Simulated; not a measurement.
# AlWO4, a composed functional: a self-consistent calculation at fixed positions

Program: an electronic-structure code (development build), plane waves with its own PAW datasets. The cell is a known structure type with other elements put in, then strained and with its atoms displaced. It was generated, and needn't be a real material.

## Input

Lengths are in Å, energies in eV and positions fractional. Keys for the starting density, mixing and convergence are left out.

```yaml
crystal:
  lattice:
    - [-2.439038, 2.382991, 3.248012]
    - [2.500488, -2.398481, 3.304791]
    - [2.43278, 2.392223, -3.259443]
  atoms:
    - { symbol: Al, position: [0.98381, 0.002577, 0.943889] }
    - { symbol: W, position: [0.298986, 0.747712, 0.545807], spin: 1.0 }
    - { symbol: O, position: [0.29704, 0.332683, 0.462667] }
    - { symbol: O, position: [0.728615, 0.194448, 0.117514] }
    - { symbol: O, position: [0.839889, 0.916421, 0.508991] }
    - { symbol: O, position: [0.05711, 0.614298, 0.931015] }
kpoints:
  mp_grid: { grid: [5, 5, 5], shift: [0, 0, 0] }
magnetization:
  spin_polarized: true
scf:
  occupations: { method: fermi_dirac }
hamiltonian:
  pseudopotentials: { kind: paw }
  xc:
    exchange: pbe
    correlation: pbe
    exx: { coeff: 0.219, omega: 0.153 }
basis:
  ecutwfc: 420
```

## Result

- Free energy: -13188.3872 eV per cell, -2198.0645 eV per atom (its zero depends on the PAW datasets)
- Energy extrapolated to zero smearing: -13188.3869 eV per cell
- Valence electrons: 41
- k-points at the start of the run: 63
- Spin: collinear
- Total spin moment of the cell: about 1.0 μB

Electrons near each atom are the smooth valence density's integral over a sphere (radii in Å: Al 1.40, W 1.40, O 0.95). The spheres may overlap, only waves up to 11 Å⁻¹ are summed, and the values aren't ionic charges. The spin moments are the program's own, from other spheres that don't overlap.

| Atom | Electrons | Spin moment, μB |
|---|---|---|
| Al 1 | 4.41 | 0.00 |
| W 2 | 12.15 | 0.41 |
| O 3 | 5.77 | -0.03 |
| O 4 | 5.61 | 0.02 |
| O 5 | 5.68 | 0.00 |
| O 6 | 5.57 | 0.04 |

Long-wave Fourier components of the smooth valence density, as its integral over the cell times exp(-iG·r), in electrons:

| h k l | d, Å | Re | Im |
|---|---|---|---|
| 0 1 0 | 3.976 | 0.64 | 5.79 |
| 1 0 -1 | 3.906 | 0.84 | 8.18 |
| 0 1 -1 | 3.868 | 5.14 | -5.62 |
| 1 0 0 | 3.850 | 3.60 | -5.44 |
| 1 -1 0 | 3.435 | -7.20 | 5.32 |
| 0 0 1 | 3.427 | -8.48 | 0.52 |
| 1 1 -1 | 3.276 | -3.44 | 0.22 |
| 1 -1 -1 | 2.466 | -8.69 | -3.85 |
| 0 2 -1 | 2.390 | 3.20 | -12.6 |
| 1 -1 1 | 2.388 | -7.11 | -5.83 |
| 1 1 0 | 2.379 | 4.54 | 10.1 |
| 1 1 -2 | 2.357 | 3.83 | 15.5 |
| 2 0 -1 | 2.352 | 8.79 | -14.0 |
| 1 -2 0 | 2.092 | 2.00 | 6.44 |

This state isn't known to be the ground state.
